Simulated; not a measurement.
# S2I4, PBE: a self-consistent calculation at fixed positions

Program: an electronic-structure code (development build), plane waves with its own PAW datasets. The cell is a known structure type with other elements put in, then strained and with its atoms displaced. It was generated, and needn't be a real material.

## Input

Lengths are in Å, energies in eV and positions fractional. Keys for the starting density, mixing and convergence are left out.

```yaml
crystal:
  lattice:
    - [6.291271, -0.051838, -0.209332]
    - [-0.051838, 6.042049, 0.143293]
    - [-0.209332, 0.143293, 6.500794]
  atoms:
    - { symbol: S, position: [0.003465, 0.995922, 0.999588] }
    - { symbol: S, position: [0.506859, 0.497195, 0.494242] }
    - { symbol: I, position: [0.250465, 0.280332, 0.237378] }
    - { symbol: I, position: [0.259879, 0.734467, 0.750861] }
    - { symbol: I, position: [0.743734, 0.734272, 0.248809] }
    - { symbol: I, position: [0.751018, 0.23363, 0.747122] }
kpoints:
  mp_grid: { grid: [3, 3, 3], shift: [0.5, 0.0, 0.5] }
magnetization:
  spin_polarized: false
scf:
  occupations: { method: fermi_dirac, width: 0.0355 }
  lower_state_search: "off"
hamiltonian:
  pseudopotentials: { kind: paw }
  xc: pbe
total_charge: 2
basis:
  ecutwfc: 420
```

## Result

- Free energy: -31860.9443 eV per cell, -5310.1574 eV per atom (its zero depends on the PAW datasets)
- Energy extrapolated to zero smearing: -31860.9315 eV per cell
- Valence electrons: 78
- k-points at the start of the run: 14
- Spin: not polarised

Electrons near each atom are the smooth valence density's integral over a sphere (radii in Å: S 1.32, I 1.40). The spheres may overlap, only waves up to 11 Å⁻¹ are summed, and the values aren't ionic charges.

| Atom | Electrons |
|---|---|
| S 1 | 4.91 |
| S 2 | 4.98 |
| I 3 | 14.76 |
| I 4 | 14.72 |
| I 5 | 14.77 |
| I 6 | 14.79 |

Long-wave Fourier components of the smooth valence density, as its integral over the cell times exp(-iG·r), in electrons:

| h k l | d, Å | Re | Im |
|---|---|---|---|
| 0 0 1 | 6.485 | 1.10 | -0.11 |
| 1 0 0 | 6.281 | -1.42 | 0.12 |
| 0 1 0 | 6.037 | -4.08 | 0.24 |
| 1 0 -1 | 4.665 | 7.92 | -1.50 |
| 0 1 1 | 4.521 | 7.77 | 3.51 |
| 1 -1 0 | 4.385 | 7.60 | 4.65 |
| 1 0 1 | 4.372 | 7.57 | -1.47 |
| 0 1 -1 | 4.323 | 7.10 | -4.32 |
| 1 1 0 | 4.321 | 7.83 | 2.28 |
| 1 -1 -1 | 3.771 | 2.86 | 47.0 |
| 1 1 -1 | 3.617 | -0.20 | -45.2 |
| 1 1 1 | 3.575 | -1.97 | 45.3 |
| 1 -1 1 | 3.508 | -0.50 | -44.5 |
| 0 0 2 | 3.243 | -36.8 | -1.86 |

This state isn't known to be the ground state.
